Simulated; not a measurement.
# Mn4Si4, PBE: a self-consistent calculation at fixed positions

Program: an electronic-structure code (development build), plane waves with its own PAW datasets. The cell is strained, with displaced atoms. It was generated, and needn't be a real material.

## Input

Lengths are in Å, energies in eV and positions fractional. Keys for the starting density, mixing and convergence are left out.

```yaml
crystal:
  lattice:
    - [4.521931, -0.151502, 0.020057]
    - [-0.151502, 4.685312, -0.035394]
    - [0.020057, -0.035394, 4.739163]
  atoms:
    - { symbol: Mn, position: [0.163786, 0.13433, 0.174264] }
    - { symbol: Mn, position: [0.353823, 0.825201, 0.647394] }
    - { symbol: Mn, position: [0.604487, 0.376354, 0.917005] }
    - { symbol: Mn, position: [0.875046, 0.620829, 0.362369] }
    - { symbol: Si, position: [0.786591, 0.869786, 0.83325] }
    - { symbol: Si, position: [0.659886, 0.169428, 0.338477] }
    - { symbol: Si, position: [0.336884, 0.611092, 0.169293] }
    - { symbol: Si, position: [0.211743, 0.320311, 0.626449] }
kpoints:
  mp_grid: { grid: [4, 4, 4], shift: [0.5, 0.0, 0.0] }
magnetization:
  spin_polarized: false
scf:
  occupations: { method: fermi_dirac }
  lower_state_search: "off"
hamiltonian:
  pseudopotentials: { kind: paw }
  xc: pbe
basis:
  ecutwfc: 420
```

## Result

- Free energy: -18139.4388 eV per cell, -2267.4299 eV per atom (its zero depends on the PAW datasets)
- Energy extrapolated to zero smearing: -18139.2684 eV per cell
- Valence electrons: 76
- k-points at the start of the run: 32
- Spin: not polarised

Electrons near each atom are the smooth valence density's integral over a sphere (radii in Å: Mn 1.40, Si 1.40). The spheres may overlap, only waves up to 11 Å⁻¹ are summed, and the values aren't ionic charges.

| Atom | Electrons |
|---|---|
| Mn 1 | 15.06 |
| Mn 2 | 15.05 |
| Mn 3 | 15.30 |
| Mn 4 | 14.95 |
| Si 5 | 3.68 |
| Si 6 | 3.90 |
| Si 7 | 4.18 |
| Si 8 | 3.84 |

Long-wave Fourier components of the smooth valence density, as its integral over the cell times exp(-iG·r), in electrons:

| h k l | d, Å | Re | Im |
|---|---|---|---|
| 0 0 1 | 4.739 | 0.40 | -4.90 |
| 0 1 0 | 4.677 | -4.21 | 0.69 |
| 1 0 0 | 4.515 | -3.65 | -4.29 |
| 1 -1 0 | 3.360 | 1.98 | -19.3 |
| 0 1 -1 | 3.353 | 4.59 | -19.5 |
| 0 1 1 | 3.305 | -7.24 | -18.5 |
| 1 0 1 | 3.282 | -5.18 | -16.9 |
| 1 0 -1 | 3.256 | -7.00 | 21.1 |
| 1 1 0 | 3.147 | 1.21 | -16.2 |
| 1 -1 1 | 2.763 | 6.22 | -17.4 |
| 1 -1 -1 | 2.720 | 17.5 | 9.86 |
| 1 1 -1 | 2.627 | 12.9 | -13.9 |
| 1 1 1 | 2.616 | 9.15 | 18.3 |
| 0 0 2 | 2.369 | -5.08 | 0.60 |

This state isn't known to be the ground state.
